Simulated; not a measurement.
# Tm2Se4Cs2, PBE: a self-consistent calculation at fixed positions

Program: an electronic-structure code (development build), plane waves with its own PAW datasets. The cell is a known structure type with other elements put in, at an estimated volume. It was generated, and needn't be a real material.

## Input

Lengths are in Å, energies in eV and positions fractional. Keys for the starting density, mixing and convergence are left out.

```yaml
crystal:
  lattice:
    - [0.0, 7.32048694, 0.0]
    - [-4.22648782, 4.88032159, 8.00369596]
    - [0.0, 4.88032159, 8.00369596]
  atoms:
    - { symbol: Tm, position: [0.0, 0.0, 0.5], spin: 2.0 }
    - { symbol: Tm, position: [0.5, 0.5, 0.0], spin: -2.0 }
    - { symbol: Se, position: [0.039, 0.5, 0.1915] }
    - { symbol: Se, position: [0.539, 0.0, 0.6915] }
    - { symbol: Se, position: [0.461, 0.0, 0.3085] }
    - { symbol: Se, position: [0.961, 0.5, 0.8085] }
    - { symbol: Cs, position: [0.0, 0.0, 0.0] }
    - { symbol: Cs, position: [0.5, 0.5, 0.5] }
kpoints:
  mp_grid: { grid: [3, 4, 5], shift: [0.0, 0.5, 0.0] }
magnetization:
  spin_polarized: true
scf:
  occupations: { method: fermi_dirac }
hamiltonian:
  pseudopotentials: { kind: paw }
  xc: pbe
basis:
  ecutwfc: 420
```

## Result

- Free energy: -59053.4188 eV per cell, -7381.6773 eV per atom (its zero depends on the PAW datasets)
- Energy extrapolated to zero smearing: -59053.2169 eV per cell
- Valence electrons: 128
- k-points at the start of the run: 30
- Spin: collinear
- Total spin moment of the cell: about 0.0 μB

Electrons near each atom are the smooth valence density's integral over a sphere (radii in Å: Tm 1.40, Se 1.40, Cs 1.40). The spheres may overlap, only waves up to 11 Å⁻¹ are summed, and the values aren't ionic charges. The spin moments are the program's own, from other spheres that don't overlap.

| Atom | Electrons | Spin moment, μB |
|---|---|---|
| Tm 1 | 20.72 | 1.61 |
| Tm 2 | 20.72 | -1.61 |
| Se 3 | 15.08 | 0.02 |
| Se 4 | 15.08 | -0.02 |
| Se 5 | 15.08 | -0.02 |
| Se 6 | 15.08 | 0.02 |
| Cs 7 | 6.69 | 0.00 |
| Cs 8 | 6.69 | 0.00 |

Long-wave Fourier components of the smooth valence density, as the integral over the cell of the density times exp(-iG·r), in electrons:

| h k l | d, Å | Re | Im |
|---|---|---|---|
| 0 1 1 | 8.004 | -49.6 | 0.00 |
| 0 2 2 | 4.002 | 7.18 | 0.00 |
| 1 0 1 | 3.618 | -20.1 | 0.00 |
| 1 2 1 | 3.618 | -20.1 | 0.00 |
| 2 1 1 | 3.618 | -20.1 | 0.00 |
| 1 -1 0 | 3.501 | -4.79 | 0.00 |
| 1 1 0 | 3.501 | -4.79 | 0.00 |
| 2 2 2 | 3.501 | -4.78 | 0.00 |
| 1 1 2 | 3.125 | 78.2 | 0.00 |
| 1 3 2 | 3.125 | 78.2 | 0.00 |
| 2 0 0 | 3.125 | 78.2 | 0.00 |
| 1 0 -1 | 2.911 | -0.59 | 0.00 |
| 1 -2 -1 | 2.911 | -0.59 | 0.00 |
| 2 3 3 | 2.911 | -0.59 | 0.00 |

This state isn't known to be the ground state. An open f shell has many self-consistent states, and a run often ends in a higher one.
